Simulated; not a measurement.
# As2O8Tb2, PBE: a self-consistent calculation at fixed positions

Program: an electronic-structure code (development build), plane waves with its own PAW datasets. The cell is strained, with displaced atoms. It was generated, and needn't be a real material.

## Input

Lengths are in Å, energies in eV and positions fractional. Keys for the starting density, mixing and convergence are left out.

```yaml
crystal:
  lattice:
    - [-3.561118, 3.492541, 3.180503]
    - [3.533612, -3.499181, 3.157094]
    - [3.536011, 3.474075, -3.187951]
  atoms:
    - { symbol: As, position: [0.524582, 0.551851, 0.01556] }
    - { symbol: As, position: [0.25436, 0.762622, 0.519421] }
    - { symbol: O, position: [0.476516, 0.297402, 0.136847] }
    - { symbol: O, position: [0.065578, 0.370188, 0.328731] }
    - { symbol: O, position: [0.130162, 0.34586, 0.855554] }
    - { symbol: O, position: [0.082877, 0.76447, 0.674962] }
    - { symbol: O, position: [0.263991, 0.932844, 0.282125] }
    - { symbol: O, position: [0.685727, 0.487106, 0.842879] }
    - { symbol: O, position: [0.5729, 0.893449, 0.684998] }
    - { symbol: O, position: [0.718258, 0.843338, 0.18182] }
    - { symbol: Tb, position: [0.002948, 0.003142, 0.990397] }
    - { symbol: Tb, position: [0.751162, 0.2478, 0.551993] }
kpoints:
  mp_grid: { grid: [4, 4, 4], shift: [0.5, 0.5, 0.0] }
magnetization:
  spin_polarized: false
scf:
  occupations: { method: fermi_dirac, width: 0.0147 }
  lower_state_search: "off"
hamiltonian:
  pseudopotentials: { kind: paw }
  xc: pbe
basis:
  ecutwfc: 420
```

## Result

- Free energy: -34128.2236 eV per cell, -2844.0186 eV per atom (its zero depends on the PAW datasets)
- Energy extrapolated to zero smearing: -34128.2228 eV per cell
- Valence electrons: 116
- k-points at the start of the run: 32
- Spin: not polarised

Electrons near each atom are the smooth valence density's integral over a sphere (radii in Å: As 1.40, O 0.95, Tb 1.40). The spheres may overlap, only waves up to 11 Å⁻¹ are summed, and the values aren't ionic charges.

| Atom | Electrons |
|---|---|
| As 1 | 17.74 |
| As 2 | 17.09 |
| O 3 | 5.71 |
| O 4 | 5.66 |
| O 5 | 5.74 |
| O 6 | 5.95 |
| O 7 | 5.66 |
| O 8 | 5.88 |
| O 9 | 6.04 |
| O 10 | 6.36 |
| Tb 11 | 17.01 |
| Tb 12 | 16.97 |

Long-wave Fourier components of the smooth valence density, as its integral over the cell times exp(-iG·r), in electrons:

| h k l | d, Å | Re | Im |
|---|---|---|---|
| 1 -1 0 | 4.980 | -0.19 | 1.16 |
| 0 0 1 | 4.944 | 4.72 | 5.43 |
| 1 0 -1 | 4.739 | 4.88 | -0.19 |
| 0 1 0 | 4.699 | 3.42 | 1.99 |
| 0 1 -1 | 4.693 | -1.97 | 2.30 |
| 1 0 0 | 4.683 | 2.22 | 2.02 |
| 1 -1 -1 | 3.535 | 53.8 | 8.22 |
| 1 -1 1 | 3.483 | 53.1 | -8.30 |
| 1 1 -1 | 3.169 | -1.51 | -9.66 |
| 2 -1 -1 | 2.837 | -10.2 | -4.80 |
| 1 0 -2 | 2.826 | -8.12 | -10.0 |
| 1 -2 0 | 2.821 | -5.02 | -2.07 |
| 2 -1 0 | 2.811 | -4.87 | 9.00 |
| 1 -2 1 | 2.807 | -1.57 | -6.90 |

This state isn't known to be the ground state.
